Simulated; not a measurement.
# SrZrO3, PBE: a self-consistent calculation at fixed positions

Program: an electronic-structure code (development build), plane waves with its own PAW datasets. The cell matches entry 1010424 of the Crystallography Open Database, at 0.985 times its volume per atom.

## Input

Lengths are in Å, energies in eV and positions fractional. Keys for the starting density, mixing and convergence are left out.

```yaml
crystal:
  lattice:
    - [4.068649, 0.0, 0.0]
    - [0.0, 4.068649, 0.0]
    - [0.0, 0.0, 4.068649]
  atoms:
    - { symbol: Sr, position: [0.0, 0.0, 0.0] }
    - { symbol: Zr, position: [0.5, 0.5, 0.5] }
    - { symbol: O, position: [0.5, 0.5, 0.0] }
    - { symbol: O, position: [0.0, 0.5, 0.5] }
    - { symbol: O, position: [0.5, 0.0, 0.5] }
kpoints:
  mp_grid: { grid: [5, 5, 5], shift: [0.0, 0.0, 0.0] }
magnetization:
  spin_polarized: false
scf:
  occupations: { method: fermi_dirac, width: 0.0885 }
  lower_state_search: "off"
hamiltonian:
  pseudopotentials: { kind: paw }
  xc: pbe
basis:
  ecutwfc: 420
```

## Result

- Free energy: -9438.9500 eV per cell, -1887.7900 eV per atom (its zero depends on the PAW datasets)
- Energy extrapolated to zero smearing: -9438.9500 eV per cell
- Valence electrons: 40
- k-points at the start of the run: 10
- Spin: not polarised

Electrons near each atom are the smooth valence density's integral over a sphere (radii in Å: Sr 1.40, Zr 1.40, O 0.95). The spheres may overlap, only waves up to 11 Å⁻¹ are summed, and the values aren't ionic charges.

| Atom | Electrons |
|---|---|
| Sr 1 | 8.00 |
| Zr 2 | 10.83 |
| O 3 | 5.78 |
| O 4 | 5.78 |
| O 5 | 5.78 |

Long-wave Fourier components of the smooth valence density, as its integral over the cell times exp(-iG·r), in electrons:

| h k l | d, Å | Re | Im |
|---|---|---|---|
| 0 0 1 | 4.069 | -6.84 | 0.00 |
| 0 1 0 | 4.069 | -6.84 | 0.00 |
| 1 0 0 | 4.069 | -6.84 | 0.00 |
| 0 1 1 | 2.877 | 5.58 | 0.00 |
| 0 1 -1 | 2.877 | 5.58 | 0.00 |
| 1 0 1 | 2.877 | 5.58 | 0.00 |
| 1 0 -1 | 2.877 | 5.58 | 0.00 |
| 1 1 0 | 2.877 | 5.58 | 0.00 |
| 1 -1 0 | 2.877 | 5.58 | 0.00 |
| 1 1 1 | 2.349 | 10.2 | 0.00 |
| 1 1 -1 | 2.349 | 10.2 | 0.00 |
| 1 -1 1 | 2.349 | 10.2 | 0.00 |
| 1 -1 -1 | 2.349 | 10.2 | 0.00 |
| 0 0 2 | 2.034 | 15.1 | 0.00 |

This state isn't known to be the ground state.
